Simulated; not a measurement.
# ClCsAu2, PBE: a self-consistent calculation at fixed positions

Program: an electronic-structure code (development build), plane waves with its own PAW datasets. The cell is a known structure type with other elements put in, then strained and with its atoms displaced. It was generated, and needn't be a real material.

## Input

Lengths are in Å, energies in eV and positions fractional. Keys for the starting density, mixing and convergence are left out.

```yaml
crystal:
  lattice:
    - [4.968487, -0.160251, -0.089215]
    - [1.493398, 4.933761, 0.042576]
    - [1.525468, 1.256962, 4.650715]
  atoms:
    - { symbol: Cl, position: [0.501194, 0.513726, 0.502748] }
    - { symbol: Cs, position: [0.006308, 0.007699, 0.012979] }
    - { symbol: Au, position: [0.30458, 0.290869, 0.272264] }
    - { symbol: Au, position: [0.709554, 0.702682, 0.701892] }
kpoints:
  mp_grid: { grid: [4, 4, 4], shift: [0.0, 0.5, 0.5] }
magnetization:
  spin_polarized: false
scf:
  occupations: { method: fermi_dirac }
  lower_state_search: "off"
hamiltonian:
  pseudopotentials: { kind: paw }
  xc: pbe
basis:
  ecutwfc: 420
```

## Result

- Free energy: -33048.2319 eV per cell, -8262.0580 eV per atom (its zero depends on the PAW datasets)
- Energy extrapolated to zero smearing: -33048.2184 eV per cell
- Valence electrons: 54
- k-points at the start of the run: 32
- Spin: not polarised

Electrons near each atom are the smooth valence density's integral over a sphere (radii in Å: Cl 1.28, Cs 1.40, Au 1.40). The spheres may overlap, only waves up to 11 Å⁻¹ are summed, and the values aren't ionic charges.

| Atom | Electrons |
|---|---|
| Cl 1 | 6.38 |
| Cs 2 | 6.70 |
| Au 3 | 17.80 |
| Au 4 | 17.89 |

Long-wave Fourier components of the smooth valence density, as its integral over the cell times exp(-iG·r), in electrons:

| h k l | d, Å | Re | Im |
|---|---|---|---|
| 0 1 0 | 4.778 | -8.23 | -0.03 |
| 1 0 0 | 4.696 | -8.84 | 0.18 |
| 0 0 1 | 4.659 | -6.54 | -0.94 |
| 0 1 1 | 3.936 | -15.7 | -3.60 |
| 1 0 1 | 3.720 | -15.2 | -1.51 |
| 1 1 0 | 3.706 | -14.4 | -0.23 |
| 1 1 1 | 3.667 | 19.3 | 0.93 |
| 1 -1 0 | 3.079 | 30.5 | -1.24 |
| 1 0 -1 | 3.007 | 29.6 | -2.77 |
| 0 1 -1 | 2.946 | 29.1 | -1.54 |
| 1 -1 -1 | 2.622 | -4.60 | 0.55 |
| 1 -1 1 | 2.518 | -5.33 | -0.39 |
| 1 1 -1 | 2.474 | -7.23 | 0.86 |
| 1 2 1 | 2.468 | 13.4 | -0.14 |

This state isn't known to be the ground state.
